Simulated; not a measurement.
# Cs2Sb2O4, r2SCAN: a self-consistent calculation at fixed positions

Program: an electronic-structure code (development build), plane waves with its own PAW datasets. The cell is strained, with displaced atoms. It was generated, and needn't be a real material.

## Input

Lengths are in Å, energies in eV and positions fractional. Keys for the starting density, mixing and convergence are left out.

```yaml
crystal:
  lattice:
    - [4.065988, 4.932383, 0.037771]
    - [4.107342, -4.966669, 0.006997]
    - [2.946405, -0.027378, -4.795276]
  atoms:
    - { symbol: Cs, position: [0.613589, 0.307303, 0.818955] }
    - { symbol: Cs, position: [0.323655, 0.615244, 0.2841] }
    - { symbol: Sb, position: [0.089292, 0.876881, 0.763951] }
    - { symbol: Sb, position: [0.870077, 0.058164, 0.263673] }
    - { symbol: O, position: [0.803837, 0.872732, 0.712145] }
    - { symbol: O, position: [0.181243, 0.198404, 0.775312] }
    - { symbol: O, position: [0.213736, 0.138956, 0.278311] }
    - { symbol: O, position: [0.858542, 0.795179, 0.195424] }
kpoints:
  mp_grid: { grid: [3, 3, 4], shift: [0.5, 0.5, 0.5] }
magnetization:
  spin_polarized: false
scf:
  occupations: { method: fermi_dirac, width: 0.0647 }
  lower_state_search: "off"
hamiltonian:
  pseudopotentials: { kind: paw }
  xc: r2scan
basis:
  ecutwfc: 500
```

## Result

- Free energy: -26645.2056 eV per cell, -3330.6507 eV per atom (its zero depends on the PAW datasets)
- Energy extrapolated to zero smearing: -26645.2056 eV per cell
- Valence electrons: 72
- k-points at the start of the run: 18
- Spin: not polarised

Electrons near each atom are the smooth valence density's integral over a sphere (radii in Å: Cs 1.40, Sb 1.40, O 0.95). The spheres may overlap, only waves up to 11 Å⁻¹ are summed, and the values aren't ionic charges.

| Atom | Electrons |
|---|---|
| Cs 1 | 6.72 |
| Cs 2 | 6.70 |
| Sb 3 | 13.22 |
| Sb 4 | 13.26 |
| O 5 | 5.70 |
| O 6 | 5.61 |
| O 7 | 5.58 |
| O 8 | 5.77 |

Long-wave Fourier components of the smooth valence density, as the integral over the cell of the density times exp(-iG·r), in electrons:

| h k l | d, Å | Re | Im |
|---|---|---|---|
| 0 1 0 | 5.719 | 24.5 | 2.14 |
| 1 0 0 | 5.698 | 20.5 | -0.14 |
| 1 -1 0 | 4.949 | 24.3 | -2.15 |
| 0 1 1 | 4.842 | -2.55 | -0.88 |
| 0 0 1 | 4.811 | 1.65 | -0.18 |
| 1 0 1 | 4.800 | 4.75 | 1.78 |
| 1 1 1 | 3.971 | 1.36 | 1.05 |
| 1 1 0 | 3.494 | 13.8 | 10.7 |
| 1 -1 -1 | 3.461 | -18.8 | -3.43 |
| 1 -1 1 | 3.439 | 18.6 | -5.54 |
| 0 2 1 | 3.112 | -27.4 | -5.40 |
| 1 0 -1 | 3.092 | -5.48 | 0.46 |
| 0 1 -1 | 3.087 | 2.36 | 0.13 |
| 2 0 1 | 3.083 | 27.0 | 2.48 |

This state isn't known to be the ground state.
